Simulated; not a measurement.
# Fe4Si2, r2SCAN: a self-consistent calculation at fixed positions

Program: an electronic-structure code (development build), plane waves with its own PAW datasets. The cell is disordered. It was generated, and needn't be a real material.

## Input

Lengths are in Å, energies in eV and positions fractional. Keys for the starting density, mixing and convergence are left out.

```yaml
crystal:
  lattice:
    - [5.119555, 0.588448, 0.024581]
    - [0.957068, 5.073895, 0.15556]
    - [0.415035, 0.043248, 4.415036]
  atoms:
    - { symbol: Fe, position: [0.694044, 0.076906, 0.745262] }
    - { symbol: Fe, position: [0.052324, 0.992309, 0.243554] }
    - { symbol: Fe, position: [0.891473, 0.515566, 0.627143] }
    - { symbol: Fe, position: [0.2291, 0.442034, 0.09317] }
    - { symbol: Si, position: [0.588353, 0.86484, 0.260281] }
    - { symbol: Si, position: [0.315274, 0.830422, 0.731384] }
kpoints:
  mp_grid: { grid: [4, 4, 4], shift: [0.5, 0.5, 0.0] }
magnetization:
  spin_polarized: false
scf:
  occupations: { method: fermi_dirac }
  lower_state_search: "off"
hamiltonian:
  pseudopotentials: { kind: paw }
  xc: r2scan
basis:
  ecutwfc: 500
```

## Result

- Free energy: -19210.3930 eV per cell, -3201.7322 eV per atom (its zero depends on the PAW datasets)
- Energy extrapolated to zero smearing: -19210.1156 eV per cell
- Valence electrons: 72
- k-points at the start of the run: 32
- Spin: not polarised

Electrons near each atom are the smooth valence density's integral over a sphere (radii in Å: Fe 1.40, Si 1.40). The spheres may overlap, only waves up to 11 Å⁻¹ are summed, and the values aren't ionic charges.

| Atom | Electrons |
|---|---|
| Fe 1 | 15.30 |
| Fe 2 | 15.36 |
| Fe 3 | 15.12 |
| Fe 4 | 15.10 |
| Si 5 | 3.18 |
| Si 6 | 3.13 |

Long-wave Fourier components of the smooth valence density, as its integral over the cell times exp(-iG·r), in electrons:

| h k l | d, Å | Re | Im |
|---|---|---|---|
| 0 1 0 | 4.932 | 2.22 | -5.39 |
| 1 0 0 | 4.904 | 18.0 | 2.61 |
| 0 0 1 | 4.411 | 1.57 | 2.20 |
| 1 1 0 | 4.134 | -3.55 | 11.6 |
| 1 0 1 | 3.429 | -30.1 | -25.2 |
| 0 1 1 | 3.336 | 1.82 | -8.42 |
| 0 1 -1 | 3.241 | -3.74 | -0.47 |
| 1 1 1 | 3.174 | -1.44 | 0.96 |
| 1 0 -1 | 3.148 | 20.5 | -6.24 |
| 1 -1 0 | 3.058 | -4.65 | 7.50 |
| 1 1 -1 | 2.881 | 6.41 | 23.8 |
| 1 -1 1 | 2.556 | 8.12 | -11.0 |
| 1 2 0 | 2.518 | 32.6 | 3.73 |
| 2 1 0 | 2.507 | 3.57 | -12.0 |

This state isn't known to be the ground state.
